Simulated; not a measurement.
# HfLi2F6, a composed functional: a self-consistent calculation at fixed positions

Program: an electronic-structure code (development build), plane waves with its own PAW datasets. The cell is strained, with displaced atoms. It was generated, and needn't be a real material.

## Input

Lengths are in Å, energies in eV and positions fractional. Keys for the starting density, mixing and convergence are left out.

```yaml
crystal:
  lattice:
    - [2.55544, 4.299396, 0.019937]
    - [-2.509545, 4.272898, 0.060778]
    - [-0.038132, 0.043511, 4.489931]
  atoms:
    - { symbol: Hf, position: [0.986927, 0.01417, 0.014461] }
    - { symbol: Li, position: [0.340252, 0.328028, 0.507376] }
    - { symbol: Li, position: [0.670142, 0.668184, 0.497841] }
    - { symbol: F, position: [0.022471, 0.314344, 0.240384] }
    - { symbol: F, position: [0.667302, 0.001441, 0.238969] }
    - { symbol: F, position: [0.343916, 0.667517, 0.253011] }
    - { symbol: F, position: [0.681192, 0.332868, 0.719002] }
    - { symbol: F, position: [0.304728, 0.99447, 0.734108] }
    - { symbol: F, position: [0.013688, 0.684524, 0.736049] }
kpoints:
  mp_grid: { grid: [4, 4, 4], shift: [0.5, 0.0, 0.5] }
magnetization:
  spin_polarized: false
scf:
  occupations: { method: fermi_dirac }
  lower_state_search: "off"
hamiltonian:
  pseudopotentials: { kind: paw }
  xc: { exchange: r2scan, correlation: pbe }
basis:
  ecutwfc: 500
```

## Result

- Free energy: -21015.4877 eV per cell, -2335.0542 eV per atom (its zero depends on the PAW datasets)
- Energy extrapolated to zero smearing: -21015.4877 eV per cell
- Valence electrons: 74
- k-points at the start of the run: 32
- Spin: not polarised

Electrons near each atom are the smooth valence density's integral over a sphere (radii in Å: Hf 1.40, Li 1.40, F 0.96). The spheres may overlap, only waves up to 11 Å⁻¹ are summed, and the values aren't ionic charges.

| Atom | Electrons |
|---|---|
| Hf 1 | 24.62 |
| Li 2 | 3.46 |
| Li 3 | 3.51 |
| F 4 | 6.85 |
| F 5 | 6.85 |
| F 6 | 6.80 |
| F 7 | 6.81 |
| F 8 | 6.82 |
| F 9 | 6.81 |

Long-wave Fourier components of the smooth valence density, as its integral over the cell times exp(-iG·r), in electrons:

| h k l | d, Å | Re | Im |
|---|---|---|---|
| 0 0 1 | 4.489 | 14.7 | -1.88 |
| 1 0 0 | 4.381 | 19.5 | 0.29 |
| 0 1 0 | 4.340 | 19.8 | -1.66 |
| 1 1 0 | 4.285 | 20.7 | -1.04 |
| 0 1 1 | 3.158 | 19.1 | -3.14 |
| 1 0 -1 | 3.143 | 19.5 | 1.21 |
| 1 1 1 | 3.130 | 18.4 | 0.46 |
| 1 0 1 | 3.128 | 20.2 | 1.48 |
| 0 1 -1 | 3.083 | 20.6 | 0.16 |
| 1 1 -1 | 3.070 | 18.0 | -0.34 |
| 1 -1 0 | 2.532 | 5.43 | 2.99 |
| 2 1 0 | 2.500 | 3.06 | 1.46 |
| 1 2 0 | 2.477 | 3.29 | -0.81 |
| 0 0 2 | 2.244 | -9.75 | -7.02 |

This state isn't known to be the ground state.
